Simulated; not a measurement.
# Cu6As4, PBEsol with spin-orbit coupling: a self-consistent calculation at fixed positions

Program: an electronic-structure code (development build), plane waves with its own PAW datasets. The cell is a known structure type with other elements put in, at an estimated volume. It was generated, and needn't be a real material.

## Input

Lengths are in Å, energies in eV and positions fractional. Keys for the starting density, mixing and convergence are left out.

```yaml
crystal:
  lattice:
    - [5.692445, 0.0, 0.0]
    - [0.0, 5.692445, 0.0]
    - [0.0, 0.0, 5.692445]
  atoms:
    - { symbol: Cu, position: [0.0, 0.5, 0.5] }
    - { symbol: Cu, position: [0.0, 0.5, 0.0] }
    - { symbol: Cu, position: [0.5, 0.0, 0.5] }
    - { symbol: Cu, position: [0.0, 0.0, 0.5] }
    - { symbol: Cu, position: [0.5, 0.0, 0.0] }
    - { symbol: Cu, position: [0.5, 0.5, 0.0] }
    - { symbol: As, position: [0.25, 0.25, 0.25] }
    - { symbol: As, position: [0.25, 0.75, 0.75] }
    - { symbol: As, position: [0.75, 0.75, 0.25] }
    - { symbol: As, position: [0.75, 0.25, 0.75] }
kpoints:
  mp_grid: { grid: [3, 3, 3], shift: [0.0, 0.0, 0.0] }
magnetization:
  noncollinear: true
  spin_orbit: true
scf:
  occupations: { method: fermi_dirac }
hamiltonian:
  pseudopotentials: { kind: paw_fr }
  xc: pbesol
basis:
  ecutwfc: 420
```

## Result

- Free energy: -58785.0060 eV per cell, -5878.5006 eV per atom (its zero depends on the PAW datasets)
- Energy extrapolated to zero smearing: -58784.8823 eV per cell
- Valence electrons: 174
- k-points at the start of the run: 4
- Spin: spinor wavefunctions, with every site's spin moment under 0.01 μB

Electrons near each atom are the smooth valence density's integral over a sphere (radii in Å: Cu 1.40, As 1.40). The spheres may overlap, only waves up to 11 Å⁻¹ are summed, and the values aren't ionic charges.

| Atom | Electrons |
|---|---|
| Cu 1 | 18.49 |
| Cu 2 | 18.49 |
| Cu 3 | 18.49 |
| Cu 4 | 18.49 |
| Cu 5 | 18.49 |
| Cu 6 | 18.49 |
| As 7 | 14.16 |
| As 8 | 14.16 |
| As 9 | 14.16 |
| As 10 | 14.16 |

Long-wave Fourier components of the smooth valence density, as its integral over the cell times exp(-iG·r), in electrons:

| h k l | d, Å | Re | Im |
|---|---|---|---|
| 0 1 1 | 4.025 | -32.3 | 0.00 |
| 0 1 -1 | 4.025 | -32.3 | 0.00 |
| 1 0 1 | 4.025 | -32.3 | 0.00 |
| 1 0 -1 | 4.025 | -32.3 | 0.00 |
| 1 1 0 | 4.025 | -32.3 | 0.00 |
| 1 -1 0 | 4.025 | -32.3 | 0.00 |
| 1 1 1 | 3.287 | 0.00 | 42.3 |
| 1 1 -1 | 3.287 | 0.00 | -42.3 |
| 1 -1 1 | 3.287 | 0.00 | -42.3 |
| 1 -1 -1 | 3.287 | 0.00 | 42.3 |
| 0 0 2 | 2.846 | 46.3 | 0.00 |
| 0 2 0 | 2.846 | 46.3 | 0.00 |
| 2 0 0 | 2.846 | 46.3 | 0.00 |
| 1 1 2 | 2.324 | -25.2 | 0.00 |

This state isn't known to be the ground state.
